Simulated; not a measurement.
# LaK9Mg2, r2SCAN: a self-consistent calculation at fixed positions

Program: an electronic-structure code (development build), plane waves with its own PAW datasets. The cell is a known structure type with other elements put in, at an estimated volume. It was generated, and needn't be a real material.

## Input

Lengths are in Å, energies in eV and positions fractional. Keys for the starting density, mixing and convergence are left out.

```yaml
crystal:
  lattice:
    - [6.62478, 0.0, 0.0]
    - [-3.31239, 5.737234, 0.0]
    - [0.0, -3.824818, 10.706969]
  atoms:
    - { symbol: La, position: [0.0, 0.0, 0.0] }
    - { symbol: K, position: [0.5, 0.0001, 0.5001] }
    - { symbol: K, position: [0.66645, 0.3328, 0.99925] }
    - { symbol: K, position: [0.33355, 0.6672, 0.00075] }
    - { symbol: K, position: [0.58665, 0.6694, 0.25605] }
    - { symbol: K, position: [0.58665, 0.1733, 0.25605] }
    - { symbol: K, position: [0.08275, 0.6694, 0.25605] }
    - { symbol: K, position: [0.41335, 0.3306, 0.74395] }
    - { symbol: K, position: [0.91725, 0.3306, 0.74395] }
    - { symbol: K, position: [0.41335, 0.8267, 0.74395] }
    - { symbol: Mg, position: [0.1447, 0.2894, 0.4341] }
    - { symbol: Mg, position: [0.8553, 0.7106, 0.5659] }
kpoints:
  mp_grid: { grid: [3, 4, 2], shift: [0.5, 0.5, 0.5] }
magnetization:
  spin_polarized: false
scf:
  occupations: { method: fermi_dirac }
  lower_state_search: "off"
hamiltonian:
  pseudopotentials: { kind: paw }
  xc: r2scan
basis:
  ecutwfc: 500
```

## Result

- Free energy: -23989.8726 eV per cell, -1999.1561 eV per atom (its zero depends on the PAW datasets)
- Energy extrapolated to zero smearing: -23989.6662 eV per cell
- Valence electrons: 112
- k-points at the start of the run: 12
- Spin: not polarised

Electrons near each atom are the smooth valence density's integral over a sphere (radii in Å: La 1.40, K 1.40, Mg 1.40). The spheres may overlap, only waves up to 11 Å⁻¹ are summed, and the values aren't ionic charges.

| Atom | Electrons |
|---|---|
| La 1 | 8.15 |
| K 2 | 7.90 |
| K 3 | 7.96 |
| K 4 | 7.96 |
| K 5 | 7.92 |
| K 6 | 7.92 |
| K 7 | 7.92 |
| K 8 | 7.92 |
| K 9 | 7.92 |
| K 10 | 7.92 |
| Mg 11 | 8.72 |
| Mg 12 | 8.72 |

Long-wave Fourier components of the smooth valence density, as its integral over the cell times exp(-iG·r), in electrons:

| h k l | d, Å | Re | Im |
|---|---|---|---|
| 0 0 1 | 10.707 | -1.11 | 0.01 |
| 0 1 -1 | 5.648 | -7.77 | 0.00 |
| 1 0 0 | 5.648 | -7.76 | 0.00 |
| 1 -1 0 | 5.648 | -7.77 | 0.00 |
| 1 0 -1 | 5.403 | -3.80 | 0.00 |
| 0 1 0 | 5.403 | -3.79 | 0.00 |
| 1 -1 1 | 5.403 | -3.81 | 0.00 |
| 0 0 2 | 5.354 | -1.59 | -0.01 |
| 1 0 1 | 4.668 | -0.52 | 0.00 |
| 0 1 -2 | 4.668 | -0.52 | 0.00 |
| 1 -1 -1 | 4.668 | -0.53 | 0.01 |
| 0 1 1 | 4.279 | 2.05 | 0.01 |
| 1 0 -2 | 4.279 | 2.05 | -0.01 |
| 1 -1 2 | 4.279 | 2.03 | 0.00 |

This state isn't known to be the ground state.
